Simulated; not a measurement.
# Ce2Ag2Ge2, r2SCAN +U: a self-consistent calculation at fixed positions

Program: an electronic-structure code (development build), plane waves with its own PAW datasets. The cell is strained, with displaced atoms. It was generated, and needn't be a real material.

## Input

Lengths are in Å, energies in eV and positions fractional. Keys for the starting density, mixing and convergence are left out.

```yaml
crystal:
  lattice:
    - [2.351539, 3.914024, -0.060585]
    - [-2.167126, 3.807553, -0.060451]
    - [-0.000228, -0.118576, 7.301151]
  atoms:
    - { symbol: Ce, position: [0.011751, 0.997561, 0.2515] }
    - { symbol: Ce, position: [0.992878, 0.997512, 0.75368] }
    - { symbol: Ag, position: [0.343411, 0.325097, 0.005425] }
    - { symbol: Ag, position: [0.668327, 0.66364, 0.507843] }
    - { symbol: Ge, position: [0.318599, 0.339198, 0.459666] }
    - { symbol: Ge, position: [0.667517, 0.664684, 0.954866] }
kpoints:
  mp_grid: { grid: [5, 5, 3], shift: [0.5, 0.5, 0.0] }
magnetization:
  spin_polarized: true
scf:
  occupations: { method: cold, width: 0.2449 }
hamiltonian:
  pseudopotentials: { kind: paw }
  xc: r2scan
  hubbard:
    projectors: all-electron-ortho-atomic
    sites: [{ species: Ce, l: f, u_eff: 4.28 }]
basis:
  ecutwfc: 500
```

## Result

- Free energy: -36995.7099 eV per cell, -6165.9516 eV per atom (its zero depends on the PAW datasets)
- Energy extrapolated to zero smearing: -36995.7195 eV per cell
- Valence electrons: 90
- k-points at the start of the run: 38
- Spin: collinear
- Total spin moment of the cell: about 2.0 μB

Electrons near each atom are the smooth valence density's integral over a sphere (radii in Å: Ce 1.40, Ag 1.40, Ge 1.40). The spheres may overlap, only waves up to 11 Å⁻¹ are summed, and the values aren't ionic charges. The spin moments are the program's own, from other spheres that don't overlap.

| Atom | Electrons | Spin moment, μB |
|---|---|---|
| Ce 1 | 9.34 | 0.99 |
| Ce 2 | 9.35 | 0.99 |
| Ag 3 | 18.32 | 0.00 |
| Ag 4 | 18.32 | 0.00 |
| Ge 5 | 13.17 | -0.03 |
| Ge 6 | 13.18 | -0.02 |

Long-wave Fourier components of the smooth valence density, as its integral over the cell times exp(-iG·r), in electrons:

| h k l | d, Å | Re | Im |
|---|---|---|---|
| 0 0 1 | 7.298 | 0.04 | 0.65 |
| 1 0 0 | 3.979 | -12.5 | -0.08 |
| 1 1 0 | 3.856 | -13.1 | -0.34 |
| 0 1 0 | 3.818 | -12.9 | -0.17 |
| 0 0 2 | 3.649 | 34.8 | 9.12 |
| 1 0 -1 | 3.517 | 5.19 | -5.18 |
| 1 0 1 | 3.471 | -8.25 | -5.99 |
| 1 1 -1 | 3.455 | -4.45 | 6.93 |
| 0 1 -1 | 3.407 | 6.95 | -6.57 |
| 1 1 1 | 3.365 | 5.78 | 6.60 |
| 0 1 1 | 3.360 | -4.57 | -6.97 |
| 1 0 -2 | 2.711 | -26.9 | 3.02 |
| 1 1 -2 | 2.694 | -27.1 | 3.70 |
| 1 0 2 | 2.669 | -26.2 | -3.06 |

This state isn't known to be the ground state. An open f shell has many self-consistent states, and a run often ends in a higher one.
